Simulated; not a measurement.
# SrGaHRu, PBE: a self-consistent calculation at fixed positions

Program: an electronic-structure code (development build), plane waves with its own PAW datasets. The cell is a known structure type with other elements put in, at an estimated volume. It was generated, and needn't be a real material.

## Input

Lengths are in Å, energies in eV and positions fractional. Keys for the starting density, mixing and convergence are left out.

```yaml
crystal:
  lattice:
    - [2.09683, 3.631815, 0.0]
    - [-2.09683, 3.631815, 0.0]
    - [0.0, 0.0, 5.009141]
  atoms:
    - { symbol: Sr, position: [0.0, 0.0, 0.0] }
    - { symbol: Ga, position: [0.6667, 0.6666, 0.5494] }
    - { symbol: H, position: [0.6667, 0.6666, 0.9031] }
    - { symbol: Ru, position: [0.3333, 0.3334, 0.4444] }
kpoints:
  mp_grid: { grid: [5, 5, 4], shift: [0.0, 0.0, 0.5] }
magnetization:
  spin_polarized: false
scf:
  occupations: { method: fermi_dirac }
  lower_state_search: "off"
hamiltonian:
  pseudopotentials: { kind: paw }
  xc: pbe
basis:
  ecutwfc: 420
```

## Result

- Free energy: -13221.4825 eV per cell, -3305.3706 eV per atom (its zero depends on the PAW datasets)
- Energy extrapolated to zero smearing: -13221.4309 eV per cell
- Valence electrons: 40
- k-points at the start of the run: 30
- Spin: not polarised

Electrons near each atom are the smooth valence density's integral over a sphere (radii in Å: Sr 1.40, Ga 1.40, H 0.66, Ru 1.40). The spheres may overlap, only waves up to 11 Å⁻¹ are summed, and the values aren't ionic charges.

| Atom | Electrons |
|---|---|
| Sr 1 | 8.04 |
| Ga 2 | 12.34 |
| H 3 | 0.68 |
| Ru 4 | 15.09 |

Long-wave Fourier components of the smooth valence density, as its integral over the cell times exp(-iG·r), in electrons:

| h k l | d, Å | Re | Im |
|---|---|---|---|
| 0 0 1 | 5.009 | -15.2 | -0.59 |
| 0 1 0 | 3.632 | -5.41 | -0.43 |
| 1 1 0 | 3.632 | -5.40 | 0.43 |
| 1 0 0 | 3.632 | -5.40 | -0.43 |
| 0 1 1 | 2.940 | 7.43 | 0.92 |
| 0 1 -1 | 2.940 | 18.5 | 0.79 |
| 1 0 1 | 2.940 | 7.42 | 0.92 |
| 1 0 -1 | 2.940 | 18.5 | 0.79 |
| 1 1 1 | 2.940 | 18.5 | -0.79 |
| 1 1 -1 | 2.940 | 7.42 | -0.92 |
| 0 0 2 | 2.505 | 16.6 | 0.92 |
| 1 2 0 | 2.097 | 16.6 | 0.00 |
| 1 -1 0 | 2.097 | 16.6 | 0.00 |
| 2 1 0 | 2.097 | 16.6 | 0.00 |

This state isn't known to be the ground state.
